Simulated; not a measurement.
# VCl2, a composed functional: a self-consistent calculation at fixed positions

Program: an electronic-structure code (development build), plane waves with its own PAW datasets. The cell is a known structure type with other elements put in, at an estimated volume. It was generated, and needn't be a real material.

## Input

Lengths are in Å, energies in eV and positions fractional. Keys for the starting density, mixing and convergence are left out.

```yaml
crystal:
  lattice:
    - [3.71033, 0.0, 0.0]
    - [-1.855165, 3.21324, 0.0]
    - [0.0, -2.142157, 5.861767]
  atoms:
    - { symbol: V, position: [0.0, 0.0, 0.0], spin: 2.0 }
    - { symbol: Cl, position: [0.25, 0.5, 0.75] }
    - { symbol: Cl, position: [0.75, 0.5, 0.25] }
kpoints:
  mp_grid: { grid: [6, 6, 3], shift: [0, 0, 0] }
magnetization:
  spin_polarized: true
scf:
  occupations: { method: fermi_dirac }
hamiltonian:
  pseudopotentials: { kind: paw }
  xc:
    exchange: pbe
    correlation: pbe
    exx: { coeff: 0.229, omega: 0.262 }
basis:
  ecutwfc: 420
```

## Result

- Free energy: -5076.2626 eV per cell, -1692.0875 eV per atom (its zero depends on the PAW datasets)
- Energy extrapolated to zero smearing: -5076.2626 eV per cell
- Valence electrons: 27
- k-points at the start of the run: 34
- Spin: collinear
- Total spin moment of the cell: about 3.0 μB

Electrons near each atom are the smooth valence density's integral over a sphere (radii in Å: V 1.40, Cl 1.28). The spheres may overlap, only waves up to 11 Å⁻¹ are summed, and the values aren't ionic charges. The spin moments are the program's own, from other spheres that don't overlap.

| Atom | Electrons | Spin moment, μB |
|---|---|---|
| V 1 | 11.73 | 2.60 |
| Cl 2 | 6.25 | -0.01 |
| Cl 3 | 6.25 | -0.01 |

Long-wave Fourier components of the smooth valence density, as the integral over the cell of the density times exp(-iG·r), in electrons:

| h k l | d, Å | Re | Im |
|---|---|---|---|
| 0 0 1 | 5.862 | 11.2 | 0.00 |
| 1 0 0 | 3.161 | 8.59 | 0.00 |
| 1 -1 0 | 3.161 | 8.59 | 0.00 |
| 0 1 -1 | 3.161 | 8.59 | 0.00 |
| 1 0 -1 | 3.018 | 1.28 | 0.00 |
| 1 -1 1 | 3.018 | 1.28 | 0.00 |
| 0 1 0 | 3.018 | 1.28 | 0.00 |
| 0 0 2 | 2.931 | 1.48 | 0.00 |
| 0 1 -2 | 2.594 | 13.0 | 0.00 |
| 1 0 1 | 2.594 | 13.0 | 0.00 |
| 1 -1 -1 | 2.594 | 13.0 | 0.00 |
| 0 1 1 | 2.372 | 6.85 | 0.00 |
| 1 0 -2 | 2.372 | 6.85 | 0.00 |
| 1 -1 2 | 2.372 | 6.85 | 0.00 |

This state isn't known to be the ground state.
